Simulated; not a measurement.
# Yb2Pd2Sb2, RPBE: a self-consistent calculation at fixed positions

Program: an electronic-structure code (development build), plane waves with its own PAW datasets. The cell is a known structure type with other elements put in, then strained and with its atoms displaced. It was generated, and needn't be a real material.

## Input

Lengths are in Å, energies in eV and positions fractional. Keys for the starting density, mixing and convergence are left out.

```yaml
crystal:
  lattice:
    - [4.346353, 0.00117, -0.007581]
    - [-2.172163, 3.778683, -0.010045]
    - [-0.013614, -0.02869, 7.695317]
  atoms:
    - { symbol: Yb, position: [0.001636, 0.993786, 0.245027] }
    - { symbol: Yb, position: [0.014822, 0.010738, 0.750512] }
    - { symbol: Pd, position: [0.336394, 0.678026, 0.045963] }
    - { symbol: Pd, position: [0.657076, 0.340364, 0.543752] }
    - { symbol: Sb, position: [0.336701, 0.671131, 0.476353] }
    - { symbol: Sb, position: [0.668967, 0.322061, 0.97987] }
kpoints:
  mp_grid: { grid: [5, 5, 3], shift: [0.0, 0.0, 0.5] }
magnetization:
  spin_polarized: false
scf:
  occupations: { method: fermi_dirac }
  lower_state_search: "off"
hamiltonian:
  pseudopotentials: { kind: paw }
  xc: rpbe
basis:
  ecutwfc: 420
```

## Result

- Free energy: -54566.4349 eV per cell, -9094.4058 eV per atom (its zero depends on the PAW datasets)
- Energy extrapolated to zero smearing: -54566.2953 eV per cell
- Valence electrons: 114
- k-points at the start of the run: 38
- Spin: not polarised

Electrons near each atom are the smooth valence density's integral over a sphere (radii in Å: Yb 1.40, Pd 1.40, Sb 1.40). The spheres may overlap, only waves up to 11 Å⁻¹ are summed, and the values aren't ionic charges.

| Atom | Electrons |
|---|---|
| Yb 1 | 22.10 |
| Yb 2 | 22.09 |
| Pd 3 | 17.58 |
| Pd 4 | 17.56 |
| Sb 5 | 13.42 |
| Sb 6 | 13.44 |

Long-wave Fourier components of the smooth valence density, as its integral over the cell times exp(-iG·r), in electrons:

| h k l | d, Å | Re | Im |
|---|---|---|---|
| 0 0 1 | 7.695 | 0.75 | -0.51 |
| 0 0 2 | 3.848 | 6.39 | -9.90 |
| 0 1 0 | 3.779 | 14.0 | 0.04 |
| 1 0 0 | 3.769 | 11.7 | -2.02 |
| 1 -1 0 | 3.767 | 12.6 | -1.97 |
| 0 1 -1 | 3.402 | -8.26 | 4.29 |
| 1 0 -1 | 3.394 | 8.23 | -4.01 |
| 1 -1 1 | 3.384 | 6.34 | 5.77 |
| 1 -1 -1 | 3.382 | -9.78 | 4.52 |
| 0 1 1 | 3.382 | 12.7 | 3.98 |
| 1 0 1 | 3.376 | -5.52 | -3.93 |
| 0 1 -2 | 2.706 | -46.9 | -2.05 |
| 1 0 -2 | 2.701 | -48.0 | -1.21 |
| 1 -1 2 | 2.692 | -48.1 | 2.73 |

This state isn't known to be the ground state.
